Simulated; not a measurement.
# Mg3Tl2Li2, a composed functional: a self-consistent calculation at fixed positions

Program: an electronic-structure code (development build), plane waves with its own PAW datasets. The cell is a crystal's, with a point defect. It was generated, and needn't be a real material.

## Input

Lengths are in Å, energies in eV and positions fractional. Keys for the starting density, mixing and convergence are left out.

```yaml
crystal:
  lattice:
    - [-3.354887, 6.595028, 3.338932]
    - [3.351056, -0.001203, 3.337507]
    - [3.329138, 3.274283, 0.020715]
  atoms:
    - { symbol: Mg, position: [0.115187, 0.330698, 0.250832] }
    - { symbol: Mg, position: [0.63157, 0.851054, 0.274385] }
    - { symbol: Mg, position: [0.36528, 0.119937, 0.772034] }
    - { symbol: Tl, position: [0.016352, 0.034797, 0.927459] }
    - { symbol: Tl, position: [0.509485, 0.4789, 0.962231] }
    - { symbol: Li, position: [0.255591, 0.745203, 0.504175] }
    - { symbol: Li, position: [0.733024, 0.253018, 0.499905] }
kpoints:
  mp_grid: { grid: [3, 5, 5], shift: [0.5, 0.5, 0.0] }
magnetization:
  spin_polarized: false
scf:
  occupations: { method: fermi_dirac, width: 0.0226 }
  lower_state_search: "off"
hamiltonian:
  pseudopotentials: { kind: paw }
  xc: { exchange: slater, correlation: lda }
basis:
  ecutwfc: 420
```

## Result

- Free energy: -28401.4721 eV per cell, -4057.3532 eV per atom (its zero depends on the PAW datasets)
- Energy extrapolated to zero smearing: -28401.4696 eV per cell
- Valence electrons: 62
- k-points at the start of the run: 38
- Spin: not polarised

Electrons near each atom are the smooth valence density's integral over a sphere (radii in Å: Mg 1.40, Tl 1.40, Li 1.40). The spheres may overlap, only waves up to 11 Å⁻¹ are summed, and the values aren't ionic charges.

| Atom | Electrons |
|---|---|
| Mg 1 | 9.06 |
| Mg 2 | 9.02 |
| Mg 3 | 9.08 |
| Tl 4 | 11.48 |
| Tl 5 | 11.53 |
| Li 6 | 2.69 |
| Li 7 | 2.59 |

Long-wave Fourier components of the smooth valence density, as its integral over the cell times exp(-iG·r), in electrons:

| h k l | d, Å | Re | Im |
|---|---|---|---|
| 1 0 0 | 7.682 | -5.87 | -6.78 |
| 0 1 1 | 4.023 | 5.23 | 2.04 |
| 0 1 0 | 4.012 | 6.38 | -9.08 |
| 1 0 1 | 3.957 | 6.34 | -5.97 |
| 2 0 0 | 3.841 | 12.3 | -10.9 |
| 1 -1 0 | 3.840 | 16.4 | 6.66 |
| 1 1 1 | 3.838 | 10.1 | 11.1 |
| 0 0 1 | 3.806 | 11.8 | -1.82 |
| 1 -1 -1 | 3.341 | -3.90 | -4.99 |
| 1 1 0 | 3.327 | -2.96 | -5.68 |
| 2 0 1 | 3.286 | -3.26 | 3.98 |
| 2 -1 0 | 3.051 | -4.89 | 6.89 |
| 2 1 1 | 3.045 | -7.12 | 5.43 |
| 1 0 -1 | 3.042 | -6.23 | 2.05 |

This state isn't known to be the ground state.
